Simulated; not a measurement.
# Pd2O2, PBE: a self-consistent calculation at fixed positions

Program: an electronic-structure code (development build), plane waves with its own PAW datasets. The cell is strained, with displaced atoms. It was generated, and needn't be a real material.

## Input

Lengths are in Å, energies in eV and positions fractional. Keys for the starting density, mixing and convergence are left out.

```yaml
crystal:
  lattice:
    - [5.73962, -0.023457, 0.005156]
    - [-0.011728, 2.901694, -0.003214]
    - [0.004468, -0.005572, 5.012265]
  atoms:
    - { symbol: Pd, position: [0.995123, 0.009999, 0.01304], spin: 1, spin_axis: [0.44768, -0.00282, 0.89419] }
    - { symbol: Pd, position: [0.495801, 0.011681, 0.010509], spin: 1, spin_axis: [0.44673, -0.00084, -0.89467] }
    - { symbol: O, position: [0.255567, 0.475077, 0.506253] }
    - { symbol: O, position: [0.745452, 0.506091, 0.511122] }
kpoints:
  mp_grid: { grid: [3, 6, 4], shift: [0.0, 0.5, 0.5] }
magnetization:
  noncollinear: true
  spin_orbit: false
scf:
  occupations: { method: gaussian, width: 0.103 }
hamiltonian:
  pseudopotentials: { kind: paw }
  xc: pbe
basis:
  ecutwfc: 420
```

## Result

- Free energy: -15068.5331 eV per cell, -3767.1333 eV per atom (its zero depends on the PAW datasets)
- Energy extrapolated to zero smearing: -15068.5149 eV per cell
- Valence electrons: 48
- k-points at the start of the run: 36
- Spin: spinor wavefunctions
- Total spin moment of the cell: about (3.9, 0.0, -0.2) μB

Electrons near each atom are the smooth valence density's integral over a sphere (radii in Å: Pd 1.40, O 0.95). The spheres may overlap, only waves up to 11 Å⁻¹ are summed, and the values aren't ionic charges. The spin moments are the program's own, under a smooth weight round each atom that overlaps its neighbours', so an atom can show some of a neighbour's spin and they needn't add up to the total.

| Atom | Electrons | Spin moment (x, y, z), μB |
|---|---|---|
| Pd 1 | 16.78 | 0.46, 0.00, -0.03 |
| Pd 2 | 16.77 | 0.47, 0.00, -0.03 |
| O 3 | 5.09 | 1.38, -0.01, -0.09 |
| O 4 | 5.09 | 1.38, -0.01, -0.09 |

Long-wave Fourier components of the smooth valence density, as the integral over the cell of the density times exp(-iG·r), in electrons:

| h k l | d, Å | Re | Im |
|---|---|---|---|
| 1 0 0 | 5.739 | -0.35 | 0.07 |
| 0 0 1 | 5.012 | 19.4 | -1.65 |
| 1 0 1 | 3.779 | 0.16 | -0.16 |
| 1 0 -1 | 3.772 | 0.43 | 0.29 |
| 0 1 0 | 2.902 | 14.2 | -2.03 |
| 2 0 0 | 2.870 | 14.0 | 1.33 |
| 1 -1 0 | 2.598 | 0.99 | -0.12 |
| 1 1 0 | 2.581 | -0.48 | 0.12 |
| 0 1 -1 | 2.514 | 27.1 | 0.95 |
| 0 1 1 | 2.509 | 26.9 | -2.77 |
| 0 0 2 | 2.506 | 27.1 | -3.74 |
| 2 0 1 | 2.492 | 26.9 | -0.78 |
| 2 0 -1 | 2.489 | 26.7 | 2.91 |
| 1 -1 1 | 2.309 | -0.76 | -0.11 |

This state isn't known to be the ground state.
